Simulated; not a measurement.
# Ca, r2SCAN: a self-consistent calculation at fixed positions

Program: an electronic-structure code (development build), plane waves with its own PAW datasets. The cell matches entry 9008464 of the Crystallography Open Database, at 0.974 times its volume per atom.

## Input

Lengths are in Å, energies in eV and positions fractional. Keys for the starting density, mixing and convergence are left out.

```yaml
crystal:
  lattice:
    - [0.0, 2.76384163, 2.76384163]
    - [2.76384163, 0.0, 2.76384163]
    - [2.76384163, 2.76384163, 0.0]
  atoms:
    - { symbol: Ca, position: [0.0, 0.0, 0.0] }
kpoints:
  mp_grid: { grid: [6, 6, 6], shift: [0.0, 0.0, 0.0] }
magnetization:
  spin_polarized: false
scf:
  occupations: { method: methfessel_paxton, width: 0.2486 }
  lower_state_search: "off"
hamiltonian:
  pseudopotentials: { kind: paw }
  xc: r2scan
basis:
  ecutwfc: 500
```

## Result

- Free energy: -1821.6531 eV per cell, -1821.6531 eV per atom (its zero depends on the PAW datasets)
- Energy extrapolated to zero smearing: -1821.6496 eV per cell
- Valence electrons: 10
- k-points at the start of the run: 16
- Spin: not polarised

Electrons near each atom are the smooth valence density's integral over a sphere (radii in Å: Ca 1.40). The spheres may overlap, only waves up to 11 Å⁻¹ are summed, and the values aren't ionic charges.

| Atom | Electrons |
|---|---|
| Ca 1 | 8.31 |

Long-wave Fourier components of the smooth valence density, as its integral over the cell times exp(-iG·r), in electrons:

| h k l | d, Å | Re | Im |
|---|---|---|---|
| 0 0 1 | 3.191 | 5.75 | 0.00 |
| 0 1 0 | 3.191 | 5.75 | 0.00 |
| 1 0 0 | 3.191 | 5.75 | 0.00 |
| 1 1 1 | 3.191 | 5.75 | 0.00 |
| 0 1 1 | 2.764 | 5.23 | 0.00 |
| 1 0 1 | 2.764 | 5.23 | 0.00 |
| 1 1 0 | 2.764 | 5.23 | 0.00 |
| 0 1 -1 | 1.954 | 3.50 | 0.00 |
| 1 0 -1 | 1.954 | 3.50 | 0.00 |
| 1 1 2 | 1.954 | 3.50 | 0.00 |
| 1 -1 0 | 1.954 | 3.50 | 0.00 |
| 1 2 1 | 1.954 | 3.50 | 0.00 |
| 2 1 1 | 1.954 | 3.50 | 0.00 |
| 0 1 2 | 1.667 | 2.60 | 0.00 |

This state isn't known to be the ground state.
